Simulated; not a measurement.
# F6CoSn, r2SCAN: a self-consistent calculation at fixed positions

Program: an electronic-structure code (development build), plane waves with its own PAW datasets. The cell matches entry 1537435 of the Crystallography Open Database, at 1.008 times its volume per atom.

## Input

Lengths are in Å, energies in eV and positions fractional. Keys for the starting density, mixing and convergence are left out.

```yaml
crystal:
  lattice:
    - [5.225594, 0.0, 0.0]
    - [-2.612797, 4.525498, 0.0]
    - [0.0, -3.016996, 4.657337]
  atoms:
    - { symbol: F, position: [0.421, 0.23, 0.249] }
    - { symbol: F, position: [0.019, 0.44, 0.249] }
    - { symbol: F, position: [0.809, 0.828, 0.249] }
    - { symbol: F, position: [0.579, 0.77, 0.751] }
    - { symbol: F, position: [0.981, 0.56, 0.751] }
    - { symbol: F, position: [0.191, 0.172, 0.751] }
    - { symbol: Co, position: [0.5, 0.0, 0.5] }
    - { symbol: Sn, position: [0.0, 0.0, 0.0] }
kpoints:
  mp_grid: { grid: [4, 5, 4], shift: [0.0, 0.0, 0.0] }
magnetization:
  spin_polarized: false
scf:
  occupations: { method: tetrahedron }
  lower_state_search: "off"
hamiltonian:
  pseudopotentials: { kind: paw }
  xc: r2scan
basis:
  ecutwfc: 500
```

## Result

- Free energy: -16026.6627 eV per cell, -2003.3328 eV per atom (its zero depends on the PAW datasets)
- Valence electrons: 73
- k-points at the start of the run: 42
- Spin: not polarised

Electrons near each atom are the smooth valence density's integral over a sphere (radii in Å: F 0.96, Co 1.39, Sn 1.40). The spheres may overlap, only waves up to 11 Å⁻¹ are summed, and the values aren't ionic charges.

| Atom | Electrons |
|---|---|
| F 1 | 6.71 |
| F 2 | 6.71 |
| F 3 | 6.71 |
| F 4 | 6.71 |
| F 5 | 6.71 |
| F 6 | 6.71 |
| Co 7 | 15.44 |
| Sn 8 | 12.72 |

Long-wave Fourier components of the smooth valence density, as its integral over the cell times exp(-iG·r), in electrons:

| h k l | d, Å | Re | Im |
|---|---|---|---|
| 0 0 1 | 4.657 | -3.74 | 0.00 |
| 0 1 -1 | 4.305 | 1.93 | 0.00 |
| 1 0 0 | 4.305 | 1.93 | 0.00 |
| 1 -1 0 | 4.305 | 1.93 | 0.00 |
| 0 1 0 | 3.798 | 18.8 | 0.00 |
| 1 0 -1 | 3.798 | 18.8 | 0.00 |
| 1 -1 1 | 3.798 | 18.8 | 0.00 |
| 0 1 -2 | 2.765 | 22.9 | 0.00 |
| 1 0 1 | 2.765 | 22.9 | 0.00 |
| 1 -1 -1 | 2.765 | 22.9 | 0.00 |
| 1 1 -1 | 2.613 | 5.30 | 0.00 |
| 1 -2 1 | 2.613 | 5.30 | 0.00 |
| 2 -1 0 | 2.613 | 5.30 | 0.00 |
| 0 1 1 | 2.378 | -8.97 | 0.00 |

This state isn't known to be the ground state.
